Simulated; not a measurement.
# SmPd3, LDA +U with spin-orbit coupling: a self-consistent calculation at fixed positions

Program: an electronic-structure code (development build), plane waves with its own PAW datasets. The cell is a known structure type with other elements put in, at an estimated volume. It was generated, and needn't be a real material.

## Input

Lengths are in Å, energies in eV and positions fractional. Keys for the starting density, mixing and convergence are left out.

```yaml
crystal:
  lattice:
    - [4.248515, 0.0, 0.0]
    - [0.0, 4.248515, 0.0]
    - [0.0, 0.0, 4.248515]
  atoms:
    - { symbol: Sm, position: [0.0, 0.0, 0.0], spin: 5, spin_axis: [-0.48155, -0.82212, 0.30368] }
    - { symbol: Pd, position: [0.0, 0.5, 0.5], spin: 1, spin_axis: [-0.48155, -0.82212, 0.30368] }
    - { symbol: Pd, position: [0.5, 0.0, 0.5], spin: 1, spin_axis: [-0.48155, -0.82212, 0.30368] }
    - { symbol: Pd, position: [0.5, 0.5, 0.0], spin: 1, spin_axis: [-0.48155, -0.82212, 0.30368] }
kpoints:
  mp_grid: { grid: [4, 4, 4], shift: [0.0, 0.0, 0.0] }
magnetization:
  noncollinear: true
  spin_orbit: true
scf:
  occupations: { method: fermi_dirac }
hamiltonian:
  pseudopotentials: { kind: paw_fr }
  xc: lda
  hubbard:
    projectors: all-electron-ortho-atomic
    sites:
      - { species: Pd, l: d, u_eff: 2.09 }
      - { species: Sm, l: f, u_eff: 6.01 }
basis:
  ecutwfc: 420
```

## Result

- Free energy: -28595.8756 eV per cell, -7148.9689 eV per atom (its zero depends on the PAW datasets)
- Energy extrapolated to zero smearing: -28595.8379 eV per cell
- Valence electrons: 70
- k-points at the start of the run: 36
- Spin: spinor wavefunctions
- Total spin moment of the cell: about (-2.7, -3.6, 2.7) μB

Electrons near each atom are the smooth valence density's integral over a sphere (radii in Å: Sm 1.40, Pd 1.40). The spheres may overlap, only waves up to 11 Å⁻¹ are summed, and the values aren't ionic charges. The spin moments are the program's own, under a smooth weight round each atom that overlaps its neighbours', so an atom can show some of a neighbour's spin and they needn't add up to the total.

| Atom | Electrons | Spin moment (x, y, z), μB |
|---|---|---|
| Sm 1 | 13.69 | -2.55, -3.34, 2.53 |
| Pd 2 | 17.25 | 0.01, 0.01, -0.01 |
| Pd 3 | 17.25 | 0.01, 0.01, -0.01 |
| Pd 4 | 17.25 | 0.01, 0.01, -0.01 |

Eigenvalues of the Hubbard occupation matrices (spin and orbital together):

- Sm 1 4f: 0.00 0.00 0.00 0.01 0.01 0.01 0.01 0.01 0.24 1.00 1.00 1.00 1.00 1.00
- Pd 2 4d: 0.93 0.94 0.94 0.94 0.95 0.95 0.95 0.96 0.96 0.97
- Pd 3 4d: 0.93 0.94 0.94 0.94 0.94 0.95 0.95 0.96 0.96 0.97
- Pd 4 4d: 0.93 0.94 0.94 0.94 0.95 0.95 0.95 0.96 0.96 0.97

Long-wave Fourier components of the smooth valence density, as its integral over the cell times exp(-iG·r), in electrons:

| h k l | d, Å | Re | Im |
|---|---|---|---|
| 0 0 1 | 4.248 | -3.15 | 0.00 |
| 0 1 0 | 4.248 | -3.16 | 0.00 |
| 1 0 0 | 4.248 | -3.15 | 0.00 |
| 0 1 1 | 3.004 | -3.05 | 0.00 |
| 0 1 -1 | 3.004 | -3.06 | 0.00 |
| 1 0 1 | 3.004 | -3.05 | 0.00 |
| 1 0 -1 | 3.004 | -3.06 | 0.00 |
| 1 1 0 | 3.004 | -3.06 | 0.00 |
| 1 -1 0 | 3.004 | -3.05 | 0.00 |
| 1 1 1 | 2.453 | 35.8 | 0.00 |
| 1 1 -1 | 2.453 | 35.8 | 0.00 |
| 1 -1 1 | 2.453 | 35.8 | 0.00 |
| 1 -1 -1 | 2.453 | 35.8 | 0.00 |
| 0 0 2 | 2.124 | 29.9 | 0.00 |

This state isn't known to be the ground state. An open f shell has many self-consistent states, and a run often ends in a higher one.
